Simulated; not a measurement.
# Tl2Si2Eu2, r2SCAN: a self-consistent calculation at fixed positions

Program: an electronic-structure code (development build), plane waves with its own PAW datasets. The cell is a known structure type with other elements put in, at an estimated volume. It was generated, and needn't be a real material.

## Input

Lengths are in Å, energies in eV and positions fractional. Keys for the starting density, mixing and convergence are left out.

```yaml
crystal:
  lattice:
    - [4.663953, 0.0, 0.0]
    - [-2.331977, 4.039106, 0.0]
    - [0.0, 0.0, 8.546681]
  atoms:
    - { symbol: Tl, position: [0.3333, 0.6667, 0.25] }
    - { symbol: Tl, position: [0.6666, 0.3333, 0.75] }
    - { symbol: Si, position: [0.3333, 0.6667, 0.75] }
    - { symbol: Si, position: [0.6666, 0.3333, 0.25] }
    - { symbol: Eu, position: [0.0, 0.0, 0.0] }
    - { symbol: Eu, position: [0.0, 0.0, 0.5] }
kpoints:
  mp_grid: { grid: [5, 5, 2], shift: [0.0, 0.0, 0.0] }
magnetization:
  spin_polarized: false
scf:
  occupations: { method: gaussian, width: 0.0224 }
  lower_state_search: standard
hamiltonian:
  pseudopotentials: { kind: paw }
  xc: r2scan
basis:
  ecutwfc: 500
```

## Result

- Free energy: -41742.0088 eV per cell, -6957.0015 eV per atom (its zero depends on the PAW datasets)
- Energy extrapolated to zero smearing: -41742.0052 eV per cell
- Valence electrons: 68
- k-points at the start of the run: 26 (the crystal's symmetry wasn't imposed)
- Spin: not polarised

Electrons near each atom are the smooth valence density's integral over a sphere (radii in Å: Tl 1.40, Si 1.40, Eu 1.40). The spheres may overlap, only waves up to 11 Å⁻¹ are summed, and the values aren't ionic charges.

| Atom | Electrons |
|---|---|
| Tl 1 | 11.47 |
| Tl 2 | 11.47 |
| Si 3 | 3.14 |
| Si 4 | 3.14 |
| Eu 5 | 14.64 |
| Eu 6 | 14.64 |

Long-wave Fourier components of the smooth valence density, as its integral over the cell times exp(-iG·r), in electrons:

| h k l | d, Å | Re | Im |
|---|---|---|---|
| 0 0 2 | 4.273 | 1.86 | 0.00 |
| 0 1 0 | 4.039 | 12.7 | 0.00 |
| 1 -1 0 | 4.039 | 12.7 | 0.00 |
| 1 0 0 | 4.039 | 12.7 | 0.00 |
| 0 1 1 | 3.652 | 11.5 | 0.00 |
| 0 1 -1 | 3.652 | -11.5 | 0.00 |
| 1 -1 1 | 3.652 | 11.5 | 0.00 |
| 1 -1 -1 | 3.652 | -11.5 | 0.00 |
| 1 0 1 | 3.652 | -11.5 | 0.00 |
| 1 0 -1 | 3.652 | 11.5 | 0.00 |
| 0 1 2 | 2.935 | 26.5 | 0.00 |
| 0 1 -2 | 2.935 | 26.5 | 0.00 |
| 1 -1 2 | 2.935 | 26.5 | 0.00 |
| 1 -1 -2 | 2.935 | 26.5 | 0.00 |

This state isn't known to be the ground state.
